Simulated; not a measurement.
# Sc2Cu4Ga2PBO4, a composed functional: a self-consistent calculation at fixed positions

Program: an electronic-structure code (development build), plane waves with its own PAW datasets. The cell is a stack of two films. It was generated, and needn't be a real material.

## Input

Lengths are in Å, energies in eV and positions fractional. Keys for the starting density, mixing and convergence are left out.

```yaml
crystal:
  lattice:
    - [4.590097, 0.181471, -0.036617]
    - [2.356066, 3.828764, -0.10522]
    - [-0.096227, -0.269884, 11.548727]
  atoms:
    - { symbol: Sc, position: [0.188263, 0.476582, 0.111014] }
    - { symbol: Sc, position: [0.514316, 0.797896, 0.413335] }
    - { symbol: Cu, position: [0.857799, 0.135932, 0.038635] }
    - { symbol: Cu, position: [0.188281, 0.458553, 0.334187] }
    - { symbol: Cu, position: [0.508905, 0.809909, 0.188764] }
    - { symbol: Cu, position: [0.849473, 0.131235, 0.484632] }
    - { symbol: Ga, position: [0.846596, 0.142675, 0.25814] }
    - { symbol: Ga, position: [0.185419, 0.474437, 0.557831] }
    - { symbol: P, position: [0.187618, 0.696988, 0.781058] }
    - { symbol: B, position: [0.837827, 0.367655, 0.705691] }
    - { symbol: O, position: [0.925464, 0.094389, 0.783033] }
    - { symbol: O, position: [0.217213, 0.53992, 0.907418] }
    - { symbol: O, position: [0.078087, 0.494161, 0.699524] }
    - { symbol: O, position: [0.530419, 0.666126, 0.745444] }
kpoints:
  mp_grid: { grid: [5, 5, 2], shift: [0.5, 0.5, 0.0] }
magnetization:
  spin_polarized: false
scf:
  occupations: { method: gaussian, width: 0.0283 }
  lower_state_search: "off"
hamiltonian:
  pseudopotentials: { kind: paw }
  xc: { exchange: { rpbe: 0.69, slater: 0.31 }, correlation: pbesol }
basis:
  ecutwfc: 420
```

## Result

- Free energy: -41324.5891 eV per cell, -2951.7564 eV per atom (its zero depends on the PAW datasets)
- Energy extrapolated to zero smearing: -41324.5882 eV per cell
- Valence electrons: 156
- k-points at the start of the run: 26
- Spin: not polarised

Electrons near each atom are the smooth valence density's integral over a sphere (radii in Å: Sc 1.40, Cu 1.40, Ga 1.40, P 1.39, B 1.15, O 0.95). The spheres may overlap, only waves up to 11 Å⁻¹ are summed, and the values aren't ionic charges.

| Atom | Electrons |
|---|---|
| Sc 1 | 9.61 |
| Sc 2 | 9.68 |
| Cu 3 | 18.33 |
| Cu 4 | 18.65 |
| Cu 5 | 18.61 |
| Cu 6 | 18.61 |
| Ga 7 | 12.15 |
| Ga 8 | 12.83 |
| P 9 | 9.39 |
| B 10 | 4.75 |
| O 11 | 6.08 |
| O 12 | 5.72 |
| O 13 | 6.16 |
| O 14 | 6.07 |

Long-wave Fourier components of the smooth valence density, as its integral over the cell times exp(-iG·r), in electrons:

| h k l | d, Å | Re | Im |
|---|---|---|---|
| 0 0 1 | 11.538 | -12.0 | -32.3 |
| 0 0 2 | 5.769 | -3.40 | -5.20 |
| 1 1 0 | 4.007 | 18.4 | 11.5 |
| 0 0 3 | 3.846 | -8.15 | -13.8 |
| 1 1 -1 | 3.830 | 12.3 | -11.7 |
| 1 0 0 | 3.814 | 21.2 | -0.46 |
| 1 1 1 | 3.742 | 5.40 | -0.63 |
| 0 1 0 | 3.730 | -6.89 | -12.9 |
| 1 0 1 | 3.634 | -1.46 | 15.1 |
| 1 0 -1 | 3.609 | -6.00 | -3.84 |
| 0 1 -1 | 3.598 | 10.4 | 13.1 |
| 0 1 1 | 3.502 | 8.14 | -5.25 |
| 1 1 -2 | 3.350 | 26.1 | 12.5 |
| 1 1 2 | 3.235 | 10.2 | 17.0 |

This state isn't known to be the ground state.
